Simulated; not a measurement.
# Zn13Fe, PBE: a self-consistent calculation at fixed positions

Program: an electronic-structure code (development build), plane waves with its own PAW datasets. The cell is strained, with displaced atoms. It was generated, and needn't be a real material.

## Input

Lengths are in Å, energies in eV and positions fractional. Keys for the starting density, mixing and convergence are left out.

```yaml
crystal:
  lattice:
    - [3.565403, 3.667584, 3.951756]
    - [3.544725, -3.724717, 4.024185]
    - [2.987842, 0.046793, -3.97694]
  atoms:
    - { symbol: Zn, position: [0.033453, 0.013418, 0.998434] }
    - { symbol: Fe, position: [0.954593, 0.986101, 0.425782] }
    - { symbol: Zn, position: [0.6249, 0.599982, 0.87575] }
    - { symbol: Zn, position: [0.406854, 0.382057, 0.072232] }
    - { symbol: Zn, position: [0.188738, 0.236471, 0.38226] }
    - { symbol: Zn, position: [0.819596, 0.775398, 0.64489] }
    - { symbol: Zn, position: [0.385454, 0.742469, 0.334896] }
    - { symbol: Zn, position: [0.203783, 0.653557, 0.694901] }
    - { symbol: Zn, position: [0.587147, 0.229427, 0.681832] }
    - { symbol: Zn, position: [0.76218, 0.342488, 0.307695] }
    - { symbol: Zn, position: [0.336992, 0.045151, 0.809885] }
    - { symbol: Zn, position: [0.996799, 0.649842, 0.20861] }
    - { symbol: Zn, position: [0.601651, 0.999403, 0.193265] }
    - { symbol: Zn, position: [0.947161, 0.430616, 0.791612] }
kpoints:
  mp_grid: { grid: [3, 3, 4], shift: [0.0, 0.5, 0.0] }
magnetization:
  spin_polarized: false
scf:
  occupations: { method: fermi_dirac, width: 0.0127 }
  lower_state_search: "off"
hamiltonian:
  pseudopotentials: { kind: paw }
  xc: pbe
basis:
  ecutwfc: 420
```

## Result

- Free energy: -47624.6465 eV per cell, -3401.7605 eV per atom (its zero depends on the PAW datasets)
- Energy extrapolated to zero smearing: -47624.6454 eV per cell
- Valence electrons: 172
- k-points at the start of the run: 19
- Spin: not polarised

Electrons near each atom are the smooth valence density's integral over a sphere (radii in Å: Zn 1.40, Fe 1.40). The spheres may overlap, only waves up to 11 Å⁻¹ are summed, and the values aren't ionic charges.

| Atom | Electrons |
|---|---|
| Zn 1 | 11.59 |
| Fe 2 | 16.14 |
| Zn 3 | 11.73 |
| Zn 4 | 11.67 |
| Zn 5 | 11.43 |
| Zn 6 | 11.70 |
| Zn 7 | 11.30 |
| Zn 8 | 11.55 |
| Zn 9 | 11.50 |
| Zn 10 | 11.56 |
| Zn 11 | 11.53 |
| Zn 12 | 11.66 |
| Zn 13 | 11.54 |
| Zn 14 | 11.82 |

Long-wave Fourier components of the smooth valence density, as its integral over the cell times exp(-iG·r), in electrons:

| h k l | d, Å | Re | Im |
|---|---|---|---|
| 0 1 0 | 6.060 | 5.15 | 0.45 |
| 1 0 0 | 6.019 | 9.93 | 3.22 |
| 1 1 0 | 5.238 | 5.82 | 7.17 |
| 0 0 1 | 4.876 | -3.54 | -1.85 |
| 0 1 -1 | 4.061 | -4.85 | 6.50 |
| 1 0 -1 | 3.987 | -12.4 | 0.06 |
| 1 1 -1 | 3.981 | -10.3 | 3.68 |
| 1 -1 0 | 3.696 | 4.94 | -13.1 |
| 1 0 1 | 3.617 | -12.9 | -6.45 |
| 0 1 1 | 3.582 | -12.8 | -12.3 |
| 1 1 1 | 3.263 | -1.11 | -15.0 |
| 1 2 0 | 3.166 | -0.55 | 5.95 |
| 2 1 0 | 3.148 | 0.57 | 1.46 |
| 0 2 0 | 3.030 | 2.26 | -7.01 |

This state isn't known to be the ground state.
